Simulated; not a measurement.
# Si2Te4Cu2F4, PBE: a self-consistent calculation at fixed positions

Program: an electronic-structure code (development build), plane waves with its own PAW datasets. The cell is a stack of two films. It was generated, and needn't be a real material.

## Input

Lengths are in Å, energies in eV and positions fractional. Keys for the starting density, mixing and convergence are left out.

```yaml
crystal:
  lattice:
    - [4.331047, -0.078832, -0.021248]
    - [0.100998, -5.715804, -0.003737]
    - [-0.057013, 0.007826, 11.92414]
  atoms:
    - { symbol: Si, position: [0.133836, 0.332382, 0.052545] }
    - { symbol: Si, position: [0.660404, 0.32242, 0.426332] }
    - { symbol: Te, position: [0.138407, 0.589306, 0.308724] }
    - { symbol: Te, position: [0.600968, 0.564431, 0.669856] }
    - { symbol: Te, position: [0.630233, 0.074045, 0.172057] }
    - { symbol: Te, position: [0.137343, 0.084921, 0.542036] }
    - { symbol: Cu, position: [0.77443, 0.292, 0.819902] }
    - { symbol: Cu, position: [0.270429, 0.764179, 0.933897] }
    - { symbol: F, position: [0.049133, 0.621215, 0.820705] }
    - { symbol: F, position: [0.568211, 0.481077, 0.923994] }
    - { symbol: F, position: [0.453038, 0.016935, 0.809704] }
    - { symbol: F, position: [0.991323, 0.069177, 0.938971] }
kpoints:
  mp_grid: { grid: [4, 3, 2], shift: [0.0, 0.0, 0.5] }
magnetization:
  spin_polarized: false
scf:
  occupations: { method: fermi_dirac }
  lower_state_search: "off"
hamiltonian:
  pseudopotentials: { kind: paw }
  xc: pbe
basis:
  ecutwfc: 420
```

## Result

- Free energy: -45668.4298 eV per cell, -3805.7025 eV per atom (its zero depends on the PAW datasets)
- Energy extrapolated to zero smearing: -45668.2778 eV per cell
- Valence electrons: 138
- k-points at the start of the run: 12
- Spin: not polarised

Electrons near each atom are the smooth valence density's integral over a sphere (radii in Å: Si 1.40, Te 1.40, Cu 1.40, F 0.96). The spheres may overlap, only waves up to 11 Å⁻¹ are summed, and the values aren't ionic charges.

| Atom | Electrons |
|---|---|
| Si 1 | 2.67 |
| Si 2 | 2.74 |
| Te 3 | 13.89 |
| Te 4 | 13.84 |
| Te 5 | 13.92 |
| Te 6 | 13.86 |
| Cu 7 | 18.62 |
| Cu 8 | 18.48 |
| F 9 | 6.67 |
| F 10 | 6.70 |
| F 11 | 6.62 |
| F 12 | 6.67 |

Long-wave Fourier components of the smooth valence density, as its integral over the cell times exp(-iG·r), in electrons:

| h k l | d, Å | Re | Im |
|---|---|---|---|
| 0 0 1 | 11.924 | 22.6 | 29.5 |
| 0 0 2 | 5.962 | -9.30 | 26.1 |
| 0 1 0 | 5.713 | -4.37 | -4.33 |
| 0 1 -1 | 5.154 | 0.91 | 14.6 |
| 0 1 1 | 5.150 | 6.69 | -3.24 |
| 1 0 0 | 4.329 | -1.22 | -3.01 |
| 0 1 -2 | 4.127 | 24.7 | 18.9 |
| 0 1 2 | 4.123 | 9.28 | -9.07 |
| 1 0 -1 | 4.082 | 3.16 | 8.26 |
| 1 0 1 | 4.056 | -17.1 | -2.26 |
| 0 0 3 | 3.975 | -15.8 | 29.0 |
| 1 0 -2 | 3.519 | -2.81 | -38.2 |
| 1 1 0 | 3.511 | 34.2 | -8.36 |
| 1 0 2 | 3.487 | 20.0 | -10.9 |

This state isn't known to be the ground state.
